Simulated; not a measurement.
# NaBa2BeO6, PBE: a self-consistent calculation at fixed positions

Program: an electronic-structure code (development build), plane waves with its own PAW datasets. The cell is a known structure type with other elements put in, at an estimated volume. It was generated, and needn't be a real material.

## Input

Lengths are in Å, energies in eV and positions fractional. Keys for the starting density, mixing and convergence are left out.

```yaml
crystal:
  lattice:
    - [0.0, 4.096044, 4.096044]
    - [4.096044, 0.0, 4.096044]
    - [4.096044, 4.096044, 0.0]
  atoms:
    - { symbol: Na, position: [0.5, 0.5, 0.5] }
    - { symbol: Ba, position: [0.25, 0.25, 0.25] }
    - { symbol: Ba, position: [0.75, 0.75, 0.75] }
    - { symbol: Be, position: [0.0, 0.0, 0.0] }
    - { symbol: O, position: [0.776, 0.224, 0.224] }
    - { symbol: O, position: [0.224, 0.776, 0.224] }
    - { symbol: O, position: [0.224, 0.776, 0.776] }
    - { symbol: O, position: [0.776, 0.224, 0.776] }
    - { symbol: O, position: [0.224, 0.224, 0.776] }
    - { symbol: O, position: [0.776, 0.776, 0.224] }
kpoints:
  mp_grid: { grid: [4, 4, 4], shift: [0.0, 0.0, 0.0] }
magnetization:
  spin_polarized: false
scf:
  occupations: { method: fermi_dirac }
  lower_state_search: "off"
hamiltonian:
  pseudopotentials: { kind: paw }
  xc: pbe
basis:
  ecutwfc: 420
```

## Result

- Free energy: -16881.4726 eV per cell, -1688.1473 eV per atom (its zero depends on the PAW datasets)
- Energy extrapolated to zero smearing: -16881.2044 eV per cell
- Valence electrons: 67
- k-points at the start of the run: 8
- Spin: not polarised

Electrons near each atom are the smooth valence density's integral over a sphere (radii in Å: Na 1.40, Ba 1.40, Be 1.31, O 0.95). The spheres may overlap, only waves up to 11 Å⁻¹ are summed, and the values aren't ionic charges.

| Atom | Electrons |
|---|---|
| Na 1 | 8.71 |
| Ba 2 | 7.36 |
| Ba 3 | 7.36 |
| Be 4 | 3.18 |
| O 5 | 5.45 |
| O 6 | 5.45 |
| O 7 | 5.45 |
| O 8 | 5.45 |
| O 9 | 5.45 |
| O 10 | 5.45 |

Long-wave Fourier components of the smooth valence density, as its integral over the cell times exp(-iG·r), in electrons:

| h k l | d, Å | Re | Im |
|---|---|---|---|
| 0 0 1 | 4.730 | -1.40 | 0.00 |
| 0 1 0 | 4.730 | -1.40 | 0.00 |
| 1 0 0 | 4.730 | -1.40 | 0.00 |
| 1 1 1 | 4.730 | -1.40 | 0.00 |
| 0 1 1 | 4.096 | 8.55 | 0.00 |
| 1 0 1 | 4.096 | 8.55 | 0.00 |
| 1 1 0 | 4.096 | 8.55 | 0.00 |
| 0 1 -1 | 2.896 | 5.72 | 0.00 |
| 1 0 -1 | 2.896 | 5.72 | 0.00 |
| 1 1 2 | 2.896 | 5.72 | 0.00 |
| 1 2 1 | 2.896 | 5.72 | 0.00 |
| 1 -1 0 | 2.896 | 5.72 | 0.00 |
| 2 1 1 | 2.896 | 5.72 | 0.00 |
| 0 1 2 | 2.470 | -6.95 | 0.00 |

This state isn't known to be the ground state.
